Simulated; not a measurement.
# Sr2Mg2F8, r2SCAN: a self-consistent calculation at fixed positions

Program: an electronic-structure code (development build), plane waves with its own PAW datasets. The cell is strained, with displaced atoms. It was generated, and needn't be a real material.

## Input

Lengths are in Å, energies in eV and positions fractional. Keys for the starting density, mixing and convergence are left out.

```yaml
crystal:
  lattice:
    - [3.902337, -0.016601, 0.013346]
    - [1.981715, -7.254762, 0.010522]
    - [-0.019112, 0.002995, -5.595478]
  atoms:
    - { symbol: Sr, position: [0.329317, 0.321323, 0.95025] }
    - { symbol: Sr, position: [0.710292, 0.674253, 0.465022] }
    - { symbol: Mg, position: [0.875317, 0.18783, 0.394804] }
    - { symbol: Mg, position: [0.093666, 0.8282, 0.895464] }
    - { symbol: F, position: [0.848036, 0.295643, 0.68464] }
    - { symbol: F, position: [0.182436, 0.677899, 0.18034] }
    - { symbol: F, position: [0.065962, 0.923499, 0.571382] }
    - { symbol: F, position: [0.975713, 0.053308, 0.068402] }
    - { symbol: F, position: [0.844646, 0.401875, 0.21104] }
    - { symbol: F, position: [0.212108, 0.592379, 0.725213] }
    - { symbol: F, position: [0.419891, 0.171002, 0.370941] }
    - { symbol: F, position: [0.638685, 0.826532, 0.89744] }
kpoints:
  mp_grid: { grid: [5, 3, 3], shift: [0.5, 0.5, 0.0] }
magnetization:
  spin_polarized: false
scf:
  occupations: { method: fermi_dirac }
  lower_state_search: "off"
hamiltonian:
  pseudopotentials: { kind: paw }
  xc: r2scan
basis:
  ecutwfc: 500
```

## Result

- Free energy: -17465.1283 eV per cell, -1455.4274 eV per atom (its zero depends on the PAW datasets)
- Energy extrapolated to zero smearing: -17465.1283 eV per cell
- Valence electrons: 96
- k-points at the start of the run: 23
- Spin: not polarised

Electrons near each atom are the smooth valence density's integral over a sphere (radii in Å: Sr 1.40, Mg 1.40, F 0.96). The spheres may overlap, only waves up to 11 Å⁻¹ are summed, and the values aren't ionic charges.

| Atom | Electrons |
|---|---|
| Sr 1 | 8.05 |
| Sr 2 | 8.01 |
| Mg 3 | 10.43 |
| Mg 4 | 10.57 |
| F 5 | 6.81 |
| F 6 | 6.78 |
| F 7 | 6.78 |
| F 8 | 6.79 |
| F 9 | 6.81 |
| F 10 | 6.81 |
| F 11 | 6.80 |
| F 12 | 6.81 |

Long-wave Fourier components of the smooth valence density, as its integral over the cell times exp(-iG·r), in electrons:

| h k l | d, Å | Re | Im |
|---|---|---|---|
| 0 1 0 | 7.246 | 3.10 | -0.10 |
| 0 0 1 | 5.595 | 1.43 | 0.10 |
| 0 1 -1 | 4.431 | 12.3 | 7.14 |
| 0 1 1 | 4.426 | -11.2 | 7.95 |
| 1 1 0 | 3.776 | 17.1 | 2.40 |
| 1 0 0 | 3.760 | 21.0 | 0.42 |
| 0 2 0 | 3.623 | -19.4 | 0.56 |
| 1 1 -1 | 3.140 | 5.41 | 7.24 |
| 1 0 -1 | 3.130 | -4.84 | -10.2 |
| 1 1 1 | 3.120 | -6.75 | 10.5 |
| 1 0 1 | 3.112 | 6.53 | -9.12 |
| 1 2 0 | 3.048 | -0.80 | -0.20 |
| 0 2 -1 | 3.043 | 16.9 | 15.1 |
| 0 2 1 | 3.040 | -13.0 | 14.0 |

This state isn't known to be the ground state.
